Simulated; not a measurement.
# Cs6B2P4, r2SCAN: a self-consistent calculation at fixed positions

Program: an electronic-structure code (development build), plane waves with its own PAW datasets. The cell is a slab in vacuum. It was generated, and needn't be a real material.

## Input

Lengths are in Å, energies in eV and positions fractional. Keys for the starting density, mixing and convergence are left out.

```yaml
crystal:
  lattice:
    - [7.001408, 0.0, 0.0]
    - [2.366263, 9.918629, 0.0]
    - [0.0, 0.0, 22.38323714]
  atoms:
    - { symbol: Cs, position: [0.639427, 0.885659, 0.60605592] }
    - { symbol: Cs, position: [0.340707, 0.279124, 0.39469823] }
    - { symbol: Cs, position: [0.229642, 0.62569, 0.54518724] }
    - { symbol: Cs, position: [0.820741, 0.02281, 0.42348818] }
    - { symbol: Cs, position: [0.740356, 0.53899, 0.45390961] }
    - { symbol: Cs, position: [0.133749, 0.153081, 0.57407791] }
    - { symbol: B, position: [0.269784, 0.792537, 0.41579438] }
    - { symbol: B, position: [0.68323, 0.37419, 0.58572058] }
    - { symbol: P, position: [0.159014, 0.668366, 0.37974847] }
    - { symbol: P, position: [0.388304, 0.911814, 0.45032367] }
    - { symbol: P, position: [0.799562, 0.507216, 0.62025153] }
    - { symbol: P, position: [0.565798, 0.252457, 0.55200703] }
kpoints:
  mp_grid: { grid: [3, 2, 1], shift: [0.5, 0.5, 0.0] }
magnetization:
  spin_polarized: false
scf:
  occupations: { method: fermi_dirac }
  lower_state_search: "off"
hamiltonian:
  pseudopotentials: { kind: paw }
  xc: r2scan
efield:
  axis: 3
  dipole_correction: true
  amplitude: 0.01
basis:
  ecutwfc: 500
```

## Result

- Free energy: -37468.4857 eV per cell, -3122.3738 eV per atom (its zero depends on the PAW datasets)
- Energy extrapolated to zero smearing: -37468.4782 eV per cell
- Valence electrons: 80
- k-points at the start of the run: 3
- Spin: not polarised

Electrons near each atom are the smooth valence density's integral over a sphere (radii in Å: Cs 1.40, B 1.15, P 1.39). The spheres may overlap, only waves up to 11 Å⁻¹ are summed, and the values aren't ionic charges.

| Atom | Electrons |
|---|---|
| Cs 1 | 6.67 |
| Cs 2 | 6.67 |
| Cs 3 | 6.68 |
| Cs 4 | 6.68 |
| Cs 5 | 6.68 |
| Cs 6 | 6.68 |
| B 7 | 2.94 |
| B 8 | 2.82 |
| P 9 | 4.54 |
| P 10 | 4.62 |
| P 11 | 4.44 |
| P 12 | 4.61 |

Long-wave Fourier components of the smooth valence density, as the integral over the cell of the density times exp(-iG·r), in electrons:

| h k l | d, Å | Re | Im |
|---|---|---|---|
| 0 0 1 | 22.383 | -68.0 | -0.04 |
| 0 0 2 | 11.192 | 38.2 | 0.06 |
| 0 1 0 | 9.919 | -1.17 | 0.45 |
| 0 1 1 | 9.068 | 2.16 | -1.27 |
| 0 1 -1 | 9.068 | -0.64 | 0.89 |
| 0 0 3 | 7.461 | -5.23 | -0.06 |
| 0 1 2 | 7.423 | -3.09 | 1.86 |
| 0 1 -2 | 7.423 | 2.60 | -2.16 |
| 1 0 0 | 6.810 | -5.32 | -0.20 |
| 1 0 1 | 6.515 | -2.42 | -0.40 |
| 1 0 -1 | 6.515 | 12.0 | 1.09 |
| 1 1 0 | 6.343 | -0.79 | 1.11 |
| 1 1 1 | 6.103 | 6.59 | -3.68 |
| 1 1 -1 | 6.103 | -7.49 | 2.98 |

This state isn't known to be the ground state.
